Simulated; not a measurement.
# BaCaRh4Tl8, PBE: a self-consistent calculation at fixed positions

Program: an electronic-structure code (development build), plane waves with its own PAW datasets. The cell is a known structure type with other elements put in, at an estimated volume. It was generated, and needn't be a real material.

## Input

Lengths are in Å, energies in eV and positions fractional. Keys for the starting density, mixing and convergence are left out.

```yaml
crystal:
  lattice:
    - [6.903774, 0.0, 0.0]
    - [-3.451887, 5.978844, 0.0]
    - [0.0, 0.0, 9.835356]
  atoms:
    - { symbol: Ba, position: [0.0, 0.0, 0.0] }
    - { symbol: Ca, position: [0.0, 0.0, 0.5] }
    - { symbol: Rh, position: [0.3333, 0.6667, 0.2364] }
    - { symbol: Rh, position: [0.3333, 0.6667, 0.7636] }
    - { symbol: Rh, position: [0.6667, 0.3333, 0.7636] }
    - { symbol: Rh, position: [0.6667, 0.3333, 0.2364] }
    - { symbol: Tl, position: [0.3333, 0.6667, 0.0] }
    - { symbol: Tl, position: [0.6667, 0.3333, 0.0] }
    - { symbol: Tl, position: [0.3297, 0.0, 0.3092] }
    - { symbol: Tl, position: [0.0, 0.3297, 0.3092] }
    - { symbol: Tl, position: [0.6703, 0.6703, 0.3092] }
    - { symbol: Tl, position: [0.0, 0.6703, 0.6908] }
    - { symbol: Tl, position: [0.6703, 0.0, 0.6908] }
    - { symbol: Tl, position: [0.3297, 0.3297, 0.6908] }
kpoints:
  mp_grid: { grid: [3, 3, 2], shift: [0.0, 0.0, 0.5] }
magnetization:
  spin_polarized: false
scf:
  occupations: { method: fermi_dirac }
  lower_state_search: "off"
hamiltonian:
  pseudopotentials: { kind: paw }
  xc: pbe
basis:
  ecutwfc: 420
```

## Result

- Free energy: -124921.6845 eV per cell, -8922.9775 eV per atom (its zero depends on the PAW datasets)
- Energy extrapolated to zero smearing: -124921.5446 eV per cell
- Valence electrons: 192
- k-points at the start of the run: 6
- Spin: not polarised

Electrons near each atom are the smooth valence density's integral over a sphere (radii in Å: Ba 1.40, Ca 1.40, Rh 1.40, Tl 1.40). The spheres may overlap, only waves up to 11 Å⁻¹ are summed, and the values aren't ionic charges.

| Atom | Electrons |
|---|---|
| Ba 1 | 7.30 |
| Ca 2 | 8.59 |
| Rh 3 | 16.75 |
| Rh 4 | 16.75 |
| Rh 5 | 16.75 |
| Rh 6 | 16.75 |
| Tl 7 | 11.67 |
| Tl 8 | 11.67 |
| Tl 9 | 11.57 |
| Tl 10 | 11.57 |
| Tl 11 | 11.56 |
| Tl 12 | 11.57 |
| Tl 13 | 11.57 |
| Tl 14 | 11.56 |

Long-wave Fourier components of the smooth valence density, as its integral over the cell times exp(-iG·r), in electrons:

| h k l | d, Å | Re | Im |
|---|---|---|---|
| 0 0 1 | 9.835 | 2.77 | 0.00 |
| 0 1 0 | 5.979 | -24.8 | 0.00 |
| 1 0 0 | 5.979 | -24.8 | 0.00 |
| 1 -1 0 | 5.979 | -24.8 | 0.00 |
| 0 1 1 | 5.109 | -14.4 | 0.00 |
| 0 1 -1 | 5.109 | -14.4 | 0.00 |
| 1 0 1 | 5.109 | -14.4 | 0.00 |
| 1 0 -1 | 5.109 | -14.4 | 0.00 |
| 1 -1 1 | 5.109 | -14.4 | 0.00 |
| 1 -1 -1 | 5.109 | -14.4 | 0.00 |
| 0 0 2 | 4.918 | -66.7 | 0.00 |
| 0 1 2 | 3.798 | 27.3 | 0.00 |
| 0 1 -2 | 3.798 | 27.3 | 0.00 |
| 1 0 2 | 3.798 | 27.3 | 0.00 |

This state isn't known to be the ground state.
